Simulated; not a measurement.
# Ni3O3As3, a composed functional: a self-consistent calculation at fixed positions

Program: an electronic-structure code (development build), plane waves with its own PAW datasets. The cell is a known structure type with other elements put in, at an estimated volume. It was generated, and needn't be a real material.

## Input

Lengths are in Å, energies in eV and positions fractional. Keys for the starting density, mixing and convergence are left out.

```yaml
crystal:
  lattice:
    - [5.811031, 0.0, 0.0]
    - [-2.905516, 5.032503, 0.0]
    - [0.0, 0.0, 3.479762]
  atoms:
    - { symbol: Ni, position: [0.2515, 0.0, 0.0] }
    - { symbol: Ni, position: [0.7485, 0.7485, 0.0] }
    - { symbol: Ni, position: [0.0, 0.2515, 0.0] }
    - { symbol: O, position: [0.5729, 0.0, 0.5] }
    - { symbol: O, position: [0.4271, 0.4271, 0.5] }
    - { symbol: O, position: [0.0, 0.5729, 0.5] }
    - { symbol: As, position: [0.0, 0.0, 0.5] }
    - { symbol: As, position: [0.3333, 0.6667, 0.0] }
    - { symbol: As, position: [0.6667, 0.3333, 0.0] }
kpoints:
  mp_grid: { grid: [2, 2, 4], shift: [0, 0, 0] }
magnetization:
  spin_polarized: false
scf:
  occupations: { method: fermi_dirac }
hamiltonian:
  pseudopotentials: { kind: paw }
  xc:
    exchange: pbe
    correlation: pbe
    exx: { coeff: 0.406, omega: 0.181 }
basis:
  ecutwfc: 420
```

## Result

The hybrid ran on the mesh above. Its free energy and density were then corrected to a 4×4×5 mesh, by adding the change that a PBE run showed between the two meshes.

- Free energy: -33772.2312 eV per cell, -3752.4701 eV per atom (its zero depends on the PAW datasets)
- Valence electrons: 117
- k-points at the start of the run: 9
- Spin: not polarised

Electrons near each atom are the smooth valence density's integral over a sphere (radii in Å: Ni 1.38, O 0.95, As 1.40). The spheres may overlap, only waves up to 11 Å⁻¹ are summed, and the values aren't ionic charges.

| Atom | Electrons |
|---|---|
| Ni 1 | 18.26 |
| Ni 2 | 18.26 |
| Ni 3 | 18.26 |
| O 4 | 5.52 |
| O 5 | 5.52 |
| O 6 | 5.52 |
| As 7 | 14.42 |
| As 8 | 14.04 |
| As 9 | 14.04 |

Long-wave Fourier components of the smooth valence density, as its integral over the cell times exp(-iG·r), in electrons:

| h k l | d, Å | Re | Im |
|---|---|---|---|
| 0 1 0 | 5.032 | 11.6 | 0.00 |
| 1 0 0 | 5.032 | 11.6 | 0.00 |
| 1 -1 0 | 5.032 | 11.6 | 0.00 |
| 0 0 1 | 3.480 | 40.1 | 0.00 |
| 1 1 0 | 2.905 | 10.2 | -19.9 |
| 1 -2 0 | 2.905 | 10.2 | -19.9 |
| 2 -1 0 | 2.905 | 10.2 | 19.9 |
| 0 1 1 | 2.862 | -2.67 | 0.00 |
| 0 1 -1 | 2.862 | -2.67 | 0.00 |
| 1 0 1 | 2.862 | -2.67 | 0.00 |
| 1 0 -1 | 2.862 | -2.67 | 0.00 |
| 1 -1 1 | 2.862 | -2.68 | 0.00 |
| 1 -1 -1 | 2.862 | -2.68 | 0.00 |
| 0 2 0 | 2.516 | -3.72 | 0.00 |

This state isn't known to be the ground state.
